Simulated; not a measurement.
# O8Na4Er4, a composed functional: a self-consistent calculation at fixed positions

Program: an electronic-structure code (development build), plane waves with its own PAW datasets. The cell is strained, with displaced atoms. It was generated, and needn't be a real material.

## Input

Lengths are in Å, energies in eV and positions fractional. Keys for the starting density, mixing and convergence are left out.

```yaml
crystal:
  lattice:
    - [-0.242698, 6.200719, 3.274687]
    - [4.983844, -0.170785, 3.352834]
    - [5.098261, -0.110063, -3.324753]
  atoms:
    - { symbol: O, position: [0.103773, 0.1752, 0.039763] }
    - { symbol: O, position: [0.086918, 0.690432, 0.539343] }
    - { symbol: O, position: [0.905504, 0.78377, 0.997809] }
    - { symbol: O, position: [0.854563, 0.280412, 0.430907] }
    - { symbol: O, position: [0.616737, 0.931098, 0.283415] }
    - { symbol: O, position: [0.667407, 0.421301, 0.87773] }
    - { symbol: O, position: [0.385827, 0.017129, 0.746961] }
    - { symbol: O, position: [0.387186, 0.535715, 0.146658] }
    - { symbol: Na, position: [0.118852, 0.446764, 0.328263] }
    - { symbol: Na, position: [0.895842, 0.573397, 0.653089] }
    - { symbol: Na, position: [0.637818, 0.212296, 0.599099] }
    - { symbol: Na, position: [0.397691, 0.840966, 0.425306] }
    - { symbol: Er, position: [0.652322, 0.677858, 0.090524] }
    - { symbol: Er, position: [0.37988, 0.331349, 0.948877] }
    - { symbol: Er, position: [0.122921, 0.998418, 0.774608] }
    - { symbol: Er, position: [0.903859, 0.025939, 0.196007] }
kpoints:
  mp_grid: { grid: [3, 4, 4], shift: [0.5, 0.5, 0.0] }
magnetization:
  spin_polarized: false
scf:
  occupations: { method: fermi_dirac, width: 0.0256 }
  lower_state_search: "off"
hamiltonian:
  pseudopotentials: { kind: paw }
  xc:
    exchange: { pbe: { weight: 1.0, kappa: 0.903, mu: 0.1957 } }
    correlation: pbesol
basis:
  ecutwfc: 420
```

## Result

- Free energy: -58778.3629 eV per cell, -3673.6477 eV per atom (its zero depends on the PAW datasets)
- Energy extrapolated to zero smearing: -58778.2627 eV per cell
- Valence electrons: 172
- k-points at the start of the run: 24
- Spin: not polarised

Electrons near each atom are the smooth valence density's integral over a sphere (radii in Å: O 0.95, Na 1.40, Er 1.40). The spheres may overlap, only waves up to 11 Å⁻¹ are summed, and the values aren't ionic charges.

| Atom | Electrons |
|---|---|
| O 1 | 5.69 |
| O 2 | 5.74 |
| O 3 | 5.68 |
| O 4 | 5.72 |
| O 5 | 5.68 |
| O 6 | 5.63 |
| O 7 | 5.75 |
| O 8 | 5.68 |
| Na 9 | 8.66 |
| Na 10 | 9.02 |
| Na 11 | 8.53 |
| Na 12 | 8.56 |
| Er 13 | 20.33 |
| Er 14 | 20.27 |
| Er 15 | 20.52 |
| Er 16 | 20.49 |

Long-wave Fourier components of the smooth valence density, as its integral over the cell times exp(-iG·r), in electrons:

| h k l | d, Å | Re | Im |
|---|---|---|---|
| 1 0 0 | 6.223 | 7.22 | 3.50 |
| 0 1 0 | 5.143 | 12.1 | -1.85 |
| 1 0 -1 | 5.140 | -37.0 | 0.38 |
| 0 0 1 | 5.080 | 27.2 | -5.50 |
| 0 1 1 | 5.034 | 8.47 | -0.50 |
| 1 1 0 | 4.963 | 8.21 | -3.79 |
| 1 -1 -1 | 4.029 | 11.4 | 5.92 |
| 1 1 1 | 3.807 | 6.02 | 4.45 |
| 1 -1 0 | 3.397 | 30.9 | -5.31 |
| 2 0 -1 | 3.360 | -13.8 | 8.22 |
| 1 1 -1 | 3.338 | -5.88 | 0.29 |
| 1 0 1 | 3.309 | 7.54 | 0.50 |
| 2 1 0 | 3.244 | 19.9 | 1.46 |
| 2 0 0 | 3.111 | 8.08 | 0.26 |

This state isn't known to be the ground state.
